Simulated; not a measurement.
# Ca2Sn6, revPBE: a self-consistent calculation at fixed positions

Program: an electronic-structure code (development build), plane waves with its own PAW datasets. The cell is a slab in vacuum. It was generated, and needn't be a real material.

## Input

Lengths are in Å, energies in eV and positions fractional. Keys for the starting density, mixing and convergence are left out.

```yaml
crystal:
  lattice:
    - [4.665226, 0.0, 0.0]
    - [0.040765, -4.692736, 0.0]
    - [0.0, 0.0, 24.01001659]
  atoms:
    - { symbol: Ca, position: [0.015487, 0.022631, 0.44742365] }
    - { symbol: Ca, position: [0.007425, 0.012585, 0.6392342] }
    - { symbol: Sn, position: [0.041396, 0.483083, 0.35632691] }
    - { symbol: Sn, position: [0.998691, 0.507732, 0.54430834] }
    - { symbol: Sn, position: [0.537857, 0.990285, 0.35401891] }
    - { symbol: Sn, position: [0.555432, 0.034229, 0.54319653] }
    - { symbol: Sn, position: [0.500801, 0.539579, 0.44293715] }
    - { symbol: Sn, position: [0.521094, 0.462836, 0.64598109] }
kpoints:
  mp_grid: { grid: [4, 4, 1], shift: [0.5, 0.0, 0.0] }
magnetization:
  spin_polarized: false
scf:
  occupations: { method: fermi_dirac, width: 0.017 }
  lower_state_search: "off"
hamiltonian:
  pseudopotentials: { kind: paw }
  xc: revpbe
efield:
  axis: 3
  dipole_correction: true
  amplitude: 0.101
basis:
  ecutwfc: 420
```

## Result

- Free energy: -39822.9162 eV per cell, -4977.8645 eV per atom (its zero depends on the PAW datasets)
- Energy extrapolated to zero smearing: -39822.9115 eV per cell
- Valence electrons: 104
- k-points at the start of the run: 8
- Spin: not polarised

Electrons near each atom are the smooth valence density's integral over a sphere (radii in Å: Ca 1.40, Sn 1.40). The spheres may overlap, only waves up to 11 Å⁻¹ are summed, and the values aren't ionic charges.

| Atom | Electrons |
|---|---|
| Ca 1 | 8.56 |
| Ca 2 | 8.45 |
| Sn 3 | 12.17 |
| Sn 4 | 12.20 |
| Sn 5 | 12.15 |
| Sn 6 | 12.22 |
| Sn 7 | 12.25 |
| Sn 8 | 12.19 |

Long-wave Fourier components of the smooth valence density, as its integral over the cell times exp(-iG·r), in electrons:

| h k l | d, Å | Re | Im |
|---|---|---|---|
| 0 0 1 | 24.010 | -80.7 | -3.88 |
| 0 0 2 | 12.005 | 28.7 | 4.30 |
| 0 0 3 | 8.003 | 14.7 | -0.80 |
| 0 0 4 | 6.003 | -24.6 | -3.93 |
| 0 0 5 | 4.802 | 6.35 | 6.76 |
| 0 1 0 | 4.693 | -6.57 | -3.80 |
| 1 0 0 | 4.665 | -6.22 | 3.98 |
| 0 1 1 | 4.606 | 7.93 | 0.65 |
| 0 1 -1 | 4.606 | 1.66 | 4.25 |
| 1 0 1 | 4.579 | 1.90 | -4.66 |
| 1 0 -1 | 4.579 | 6.45 | -2.27 |
| 0 1 2 | 4.371 | -5.33 | 1.28 |
| 0 1 -2 | 4.371 | 3.49 | -0.33 |
| 1 0 2 | 4.348 | 3.62 | 2.44 |

This state isn't known to be the ground state.
